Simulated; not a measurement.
# O6Ba2MoCo, PBE: a self-consistent calculation at fixed positions

Program: an electronic-structure code (development build), plane waves with its own PAW datasets. The cell matches entry 4031513 of the Crystallography Open Database, at 1.020 times its volume per atom.

## Input

Lengths are in Å, energies in eV and positions fractional. Keys for the starting density, mixing and convergence are left out.

```yaml
crystal:
  lattice:
    - [0.0, 4.070199, 4.070199]
    - [4.070199, 0.0, 4.070199]
    - [4.070199, 4.070199, 0.0]
  atoms:
    - { symbol: O, position: [0.7386, 0.2614, 0.2614] }
    - { symbol: O, position: [0.2614, 0.7386, 0.2614] }
    - { symbol: O, position: [0.2614, 0.7386, 0.7386] }
    - { symbol: O, position: [0.7386, 0.2614, 0.7386] }
    - { symbol: O, position: [0.2614, 0.2614, 0.7386] }
    - { symbol: O, position: [0.7386, 0.7386, 0.2614] }
    - { symbol: Ba, position: [0.25, 0.25, 0.25] }
    - { symbol: Ba, position: [0.75, 0.75, 0.75] }
    - { symbol: Mo, position: [0.5, 0.5, 0.5] }
    - { symbol: Co, position: [0.0, 0.0, 0.0] }
kpoints:
  mp_grid: { grid: [4, 4, 4], shift: [0.0, 0.0, 0.0] }
magnetization:
  spin_polarized: false
scf:
  occupations: { method: fermi_dirac }
  lower_state_search: "off"
hamiltonian:
  pseudopotentials: { kind: paw }
  xc: pbe
basis:
  ecutwfc: 420
```

## Result

- Free energy: -25392.4320 eV per cell, -2539.2432 eV per atom (its zero depends on the PAW datasets)
- Energy extrapolated to zero smearing: -25392.3613 eV per cell
- Valence electrons: 87
- k-points at the start of the run: 8
- Spin: not polarised

Electrons near each atom are the smooth valence density's integral over a sphere (radii in Å: O 0.95, Ba 1.40, Mo 1.40, Co 1.39). The spheres may overlap, only waves up to 11 Å⁻¹ are summed, and the values aren't ionic charges.

| Atom | Electrons |
|---|---|
| O 1 | 5.68 |
| O 2 | 5.68 |
| O 3 | 5.68 |
| O 4 | 5.68 |
| O 5 | 5.68 |
| O 6 | 5.68 |
| Ba 7 | 7.41 |
| Ba 8 | 7.41 |
| Mo 9 | 13.55 |
| Co 10 | 16.47 |

Long-wave Fourier components of the smooth valence density, as its integral over the cell times exp(-iG·r), in electrons:

| h k l | d, Å | Re | Im |
|---|---|---|---|
| 0 0 1 | 4.700 | 1.94 | 0.00 |
| 0 1 0 | 4.700 | 1.94 | 0.00 |
| 1 0 0 | 4.700 | 1.94 | 0.00 |
| 1 1 1 | 4.700 | 1.94 | 0.00 |
| 0 1 1 | 4.070 | 23.5 | 0.00 |
| 1 0 1 | 4.070 | 23.5 | 0.00 |
| 1 1 0 | 4.070 | 23.5 | 0.00 |
| 0 1 -1 | 2.878 | 17.1 | 0.00 |
| 1 0 -1 | 2.878 | 17.1 | 0.00 |
| 1 1 2 | 2.878 | 17.1 | 0.00 |
| 1 2 1 | 2.878 | 17.1 | 0.00 |
| 1 -1 0 | 2.878 | 17.1 | 0.00 |
| 2 1 1 | 2.878 | 17.1 | 0.00 |
| 0 1 2 | 2.454 | 5.78 | 0.00 |

This state isn't known to be the ground state.
